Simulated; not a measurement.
# Hg2Mo4O8, a composed functional: a self-consistent calculation at fixed positions

Program: an electronic-structure code (development build), plane waves with its own PAW datasets. The cell is a known structure type with other elements put in, at an estimated volume. It was generated, and needn't be a real material.

## Input

Lengths are in Å, energies in eV and positions fractional. Keys for the starting density, mixing and convergence are left out.

```yaml
crystal:
  lattice:
    - [0.0, 4.481028, 4.481028]
    - [4.481028, 0.0, 4.481028]
    - [4.481028, 4.481028, 0.0]
  atoms:
    - { symbol: Hg, position: [0.375, 0.375, 0.375] }
    - { symbol: Hg, position: [0.625, 0.625, 0.625] }
    - { symbol: Mo, position: [0.0, 0.0, 0.0] }
    - { symbol: Mo, position: [0.5, 0.0, 0.0] }
    - { symbol: Mo, position: [0.0, 0.0, 0.5] }
    - { symbol: Mo, position: [0.0, 0.5, 0.0] }
    - { symbol: O, position: [0.22968, 0.22968, 0.22968] }
    - { symbol: O, position: [0.18904, 0.77032, 0.77032] }
    - { symbol: O, position: [0.22968, 0.22968, 0.81096] }
    - { symbol: O, position: [0.77032, 0.18904, 0.77032] }
    - { symbol: O, position: [0.81096, 0.22968, 0.22968] }
    - { symbol: O, position: [0.77032, 0.77032, 0.77032] }
    - { symbol: O, position: [0.22968, 0.81096, 0.22968] }
    - { symbol: O, position: [0.77032, 0.77032, 0.18904] }
kpoints:
  mp_grid: { grid: [4, 4, 4], shift: [0.0, 0.0, 0.0] }
magnetization:
  spin_polarized: false
scf:
  occupations: { method: fermi_dirac }
  lower_state_search: "off"
hamiltonian:
  pseudopotentials: { kind: paw }
  xc:
    exchange: { pbe: { weight: 1.0, kappa: 0.65, mu: 0.1643 } }
    correlation: pbe
basis:
  ecutwfc: 420
```

## Result

- Free energy: -51596.5793 eV per cell, -3685.4700 eV per atom (its zero depends on the PAW datasets)
- Energy extrapolated to zero smearing: -51596.3016 eV per cell
- Valence electrons: 144
- k-points at the start of the run: 8
- Spin: not polarised

Electrons near each atom are the smooth valence density's integral over a sphere (radii in Å: Hg 1.40, Mo 1.40, O 0.95). The spheres may overlap, only waves up to 11 Å⁻¹ are summed, and the values aren't ionic charges.

| Atom | Electrons |
|---|---|
| Hg 1 | 18.63 |
| Hg 2 | 18.63 |
| Mo 3 | 12.99 |
| Mo 4 | 12.99 |
| Mo 5 | 12.99 |
| Mo 6 | 12.99 |
| O 7 | 5.72 |
| O 8 | 5.72 |
| O 9 | 5.72 |
| O 10 | 5.72 |
| O 11 | 5.72 |
| O 12 | 5.72 |
| O 13 | 5.72 |
| O 14 | 5.72 |

Long-wave Fourier components of the smooth valence density, as its integral over the cell times exp(-iG·r), in electrons:

| h k l | d, Å | Re | Im |
|---|---|---|---|
| 0 0 1 | 5.174 | 6.59 | 0.00 |
| 0 1 0 | 5.174 | 6.59 | 0.00 |
| 1 0 0 | 5.174 | 6.59 | 0.00 |
| 1 1 1 | 5.174 | -6.59 | 0.00 |
| 0 1 -1 | 3.169 | 28.5 | 0.00 |
| 1 0 -1 | 3.169 | 28.5 | 0.00 |
| 1 1 2 | 3.169 | -28.5 | 0.00 |
| 1 2 1 | 3.169 | -28.5 | 0.00 |
| 1 -1 0 | 3.169 | 28.5 | 0.00 |
| 2 1 1 | 3.169 | -28.5 | 0.00 |
| 0 1 2 | 2.702 | 27.4 | 0.00 |
| 0 2 1 | 2.702 | 27.4 | 0.00 |
| 1 0 2 | 2.702 | 27.4 | 0.00 |
| 1 1 -1 | 2.702 | -27.4 | 0.00 |

This state isn't known to be the ground state.
